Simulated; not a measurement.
# B4W4Co4, r2SCAN: a self-consistent calculation at fixed positions

Program: an electronic-structure code (development build), plane waves with its own PAW datasets. The cell is strained, with displaced atoms. It was generated, and needn't be a real material.

## Input

Lengths are in Å, energies in eV and positions fractional. Keys for the starting density, mixing and convergence are left out.

```yaml
crystal:
  lattice:
    - [5.595366, 0.00852, 0.031457]
    - [0.00475, 3.18567, -0.0196]
    - [0.036423, -0.040705, 6.445073]
  atoms:
    - { symbol: B, position: [0.812819, 0.267133, 0.607095] }
    - { symbol: B, position: [0.758894, 0.706239, 0.137079] }
    - { symbol: B, position: [0.291741, 0.25304, 0.866352] }
    - { symbol: B, position: [0.241855, 0.758052, 0.390126] }
    - { symbol: W, position: [0.025095, 0.23298, 0.166418] }
    - { symbol: W, position: [0.47601, 0.705625, 0.665788] }
    - { symbol: W, position: [0.519339, 0.276772, 0.320266] }
    - { symbol: W, position: [0.003935, 0.692302, 0.798474] }
    - { symbol: Co, position: [0.119512, 0.268482, 0.550862] }
    - { symbol: Co, position: [0.368663, 0.752346, 0.058495] }
    - { symbol: Co, position: [0.627303, 0.258513, 0.934247] }
    - { symbol: Co, position: [0.829061, 0.827249, 0.465952] }
kpoints:
  mp_grid: { grid: [3, 6, 3], shift: [0.0, 0.0, 0.0] }
magnetization:
  spin_polarized: false
scf:
  occupations: { method: fermi_dirac }
  lower_state_search: "off"
hamiltonian:
  pseudopotentials: { kind: paw }
  xc: r2scan
basis:
  ecutwfc: 500
```

## Result

- Free energy: -62741.0061 eV per cell, -5228.4172 eV per atom (its zero depends on the PAW datasets)
- Energy extrapolated to zero smearing: -62740.9284 eV per cell
- Valence electrons: 136
- k-points at the start of the run: 28
- Spin: not polarised

Electrons near each atom are the smooth valence density's integral over a sphere (radii in Å: B 1.15, W 1.40, Co 1.39). The spheres may overlap, only waves up to 11 Å⁻¹ are summed, and the values aren't ionic charges.

| Atom | Electrons |
|---|---|
| B 1 | 4.25 |
| B 2 | 3.31 |
| B 3 | 3.50 |
| B 4 | 3.36 |
| W 5 | 12.86 |
| W 6 | 13.05 |
| W 7 | 13.02 |
| W 8 | 13.13 |
| Co 9 | 18.69 |
| Co 10 | 17.97 |
| Co 11 | 17.87 |
| Co 12 | 18.52 |

Long-wave Fourier components of the smooth valence density, as the integral over the cell of the density times exp(-iG·r), in electrons:

| h k l | d, Å | Re | Im |
|---|---|---|---|
| 0 0 1 | 6.444 | -3.39 | 2.80 |
| 1 0 0 | 5.595 | -1.99 | 0.28 |
| 1 0 1 | 4.249 | -19.5 | -1.32 |
| 1 0 -1 | 4.202 | -18.8 | -6.74 |
| 0 0 2 | 3.222 | 22.0 | -4.70 |
| 0 1 0 | 3.186 | -1.99 | -2.17 |
| 0 1 -1 | 2.870 | 1.21 | 4.77 |
| 0 1 1 | 2.842 | -8.73 | -6.29 |
| 1 0 2 | 2.806 | -20.0 | -2.79 |
| 2 0 0 | 2.797 | 14.6 | -2.38 |
| 1 0 -2 | 2.779 | 18.6 | 8.77 |
| 1 1 0 | 2.772 | 4.08 | 1.30 |
| 1 -1 0 | 2.765 | 2.40 | 8.63 |
| 2 0 1 | 2.577 | 13.1 | 2.82 |

This state isn't known to be the ground state. Spin polarisation was switched off, and a magnetic state may lie much lower.
